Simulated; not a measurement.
# Na4B4, r2SCAN: a self-consistent calculation at fixed positions

Program: an electronic-structure code (development build), plane waves with its own PAW datasets. The cell is a known structure type with other elements put in, at an estimated volume, with no exact symmetry. It was generated, and needn't be a real material.

## Input

Lengths are in Å, energies in eV and positions fractional. Keys for the starting density, mixing and convergence are left out.

```yaml
crystal:
  lattice:
    - [4.448327, 0.19545174, 0.00861236]
    - [0.1945999, 4.44145193, -0.03235146]
    - [2.11188703, 0.05712522, 4.91555787]
  atoms:
    - { symbol: Na, position: [0.21013, 0.847418, 0.105189] }
    - { symbol: Na, position: [0.307488, 0.361067, 0.401608] }
    - { symbol: Na, position: [0.816812, 0.142198, 0.90584] }
    - { symbol: Na, position: [0.720385, 0.66843, 0.58974] }
    - { symbol: B, position: [0.19862, 0.841941, 0.608943] }
    - { symbol: B, position: [0.294073, 0.355973, 0.898557] }
    - { symbol: B, position: [0.785625, 0.129038, 0.4092] }
    - { symbol: B, position: [0.716575, 0.645627, 0.11564] }
kpoints:
  mp_grid: { grid: [5, 4, 4], shift: [0.5, 0.0, 0.0] }
magnetization:
  spin_polarized: false
scf:
  occupations: { method: fermi_dirac }
  lower_state_search: "off"
hamiltonian:
  pseudopotentials: { kind: paw }
  xc: r2scan
basis:
  ecutwfc: 500
```

## Result

- Free energy: -6565.7982 eV per cell, -820.7248 eV per atom (its zero depends on the PAW datasets)
- Energy extrapolated to zero smearing: -6565.7515 eV per cell
- Valence electrons: 48
- k-points at the start of the run: 42
- Spin: not polarised

Electrons near each atom are the smooth valence density's integral over a sphere (radii in Å: Na 1.40, B 1.15). The spheres may overlap, only waves up to 11 Å⁻¹ are summed, and the values aren't ionic charges.

| Atom | Electrons |
|---|---|
| Na 1 | 8.83 |
| Na 2 | 8.79 |
| Na 3 | 8.84 |
| Na 4 | 8.82 |
| B 5 | 2.34 |
| B 6 | 2.28 |
| B 7 | 2.31 |
| B 8 | 2.31 |

Long-wave Fourier components of the smooth valence density, as its integral over the cell times exp(-iG·r), in electrons:

| h k l | d, Å | Re | Im |
|---|---|---|---|
| 0 0 1 | 4.911 | -0.46 | -0.74 |
| 0 1 0 | 4.428 | 0.55 | 1.37 |
| 1 0 0 | 4.072 | 0.93 | 0.03 |
| 1 0 1 | 4.012 | -5.83 | 0.66 |
| 0 1 -1 | 3.313 | 9.87 | -1.69 |
| 0 1 1 | 3.265 | 10.5 | -0.14 |
| 1 1 0 | 3.135 | 5.38 | 1.30 |
| 1 1 1 | 3.087 | 16.6 | -2.57 |
| 1 -1 0 | 2.877 | 6.03 | 0.90 |
| 1 -1 1 | 2.871 | -16.5 | 1.28 |
| 1 0 -1 | 2.659 | 16.6 | -1.79 |
| 1 0 2 | 2.609 | 0.12 | 1.06 |
| 0 0 2 | 2.455 | 9.28 | -0.13 |
| 1 1 -1 | 2.347 | 11.0 | -0.74 |

This state isn't known to be the ground state.
